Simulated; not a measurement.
# Ga2ErAl2, PBE: a self-consistent calculation at fixed positions

Program: an electronic-structure code (development build), plane waves with its own PAW datasets. The cell is a known structure type with other elements put in, then strained and with its atoms displaced. It was generated, and needn't be a real material.

## Input

Lengths are in Å, energies in eV and positions fractional. Keys for the starting density, mixing and convergence are left out.

```yaml
crystal:
  lattice:
    - [0.165033, 4.210263, 0.032198]
    - [4.301108, 0.165033, -0.010441]
    - [2.246512, 2.146196, -5.45495]
  atoms:
    - { symbol: Ga, position: [0.363322, 0.391245, 0.243785] }
    - { symbol: Ga, position: [0.620193, 0.582818, 0.795775] }
    - { symbol: Er, position: [0.001429, 0.99222, 0.001775] }
    - { symbol: Al, position: [0.737847, 0.281434, 0.48607] }
    - { symbol: Al, position: [0.24391, 0.767944, 0.511433] }
kpoints:
  mp_grid: { grid: [5, 5, 4], shift: [0.0, 0.0, 0.0] }
magnetization:
  spin_polarized: false
scf:
  occupations: { method: fermi_dirac }
  lower_state_search: "off"
hamiltonian:
  pseudopotentials: { kind: paw }
  xc: pbe
basis:
  ecutwfc: 420
```

## Result

- Free energy: -20728.9753 eV per cell, -4145.7951 eV per atom (its zero depends on the PAW datasets)
- Energy extrapolated to zero smearing: -20728.6963 eV per cell
- Valence electrons: 54
- k-points at the start of the run: 51
- Spin: not polarised

Electrons near each atom are the smooth valence density's integral over a sphere (radii in Å: Ga 1.40, Er 1.40, Al 1.40). The spheres may overlap, only waves up to 11 Å⁻¹ are summed, and the values aren't ionic charges.

| Atom | Electrons |
|---|---|
| Ga 1 | 12.34 |
| Ga 2 | 12.21 |
| Er 3 | 19.98 |
| Al 4 | 2.15 |
| Al 5 | 2.14 |

Long-wave Fourier components of the smooth valence density, as its integral over the cell times exp(-iG·r), in electrons:

| h k l | d, Å | Re | Im |
|---|---|---|---|
| 0 0 1 | 5.465 | 18.9 | -0.70 |
| 0 1 1 | 4.002 | 2.44 | 1.29 |
| 0 1 0 | 3.987 | -0.31 | -0.55 |
| 1 0 0 | 3.942 | 2.49 | -0.90 |
| 1 0 1 | 3.901 | 0.00 | 0.91 |
| 1 1 1 | 3.125 | 32.4 | 0.72 |
| 1 -1 0 | 2.892 | 30.7 | -1.54 |
| 0 1 2 | 2.785 | 24.3 | -1.37 |
| 1 0 -1 | 2.774 | 24.1 | 1.85 |
| 0 1 -1 | 2.770 | 21.1 | 2.33 |
| 0 0 2 | 2.733 | -1.66 | 3.75 |
| 1 0 2 | 2.731 | 20.7 | -1.87 |
| 1 1 0 | 2.722 | 16.9 | 0.86 |
| 1 1 2 | 2.704 | 16.9 | -0.14 |

This state isn't known to be the ground state.
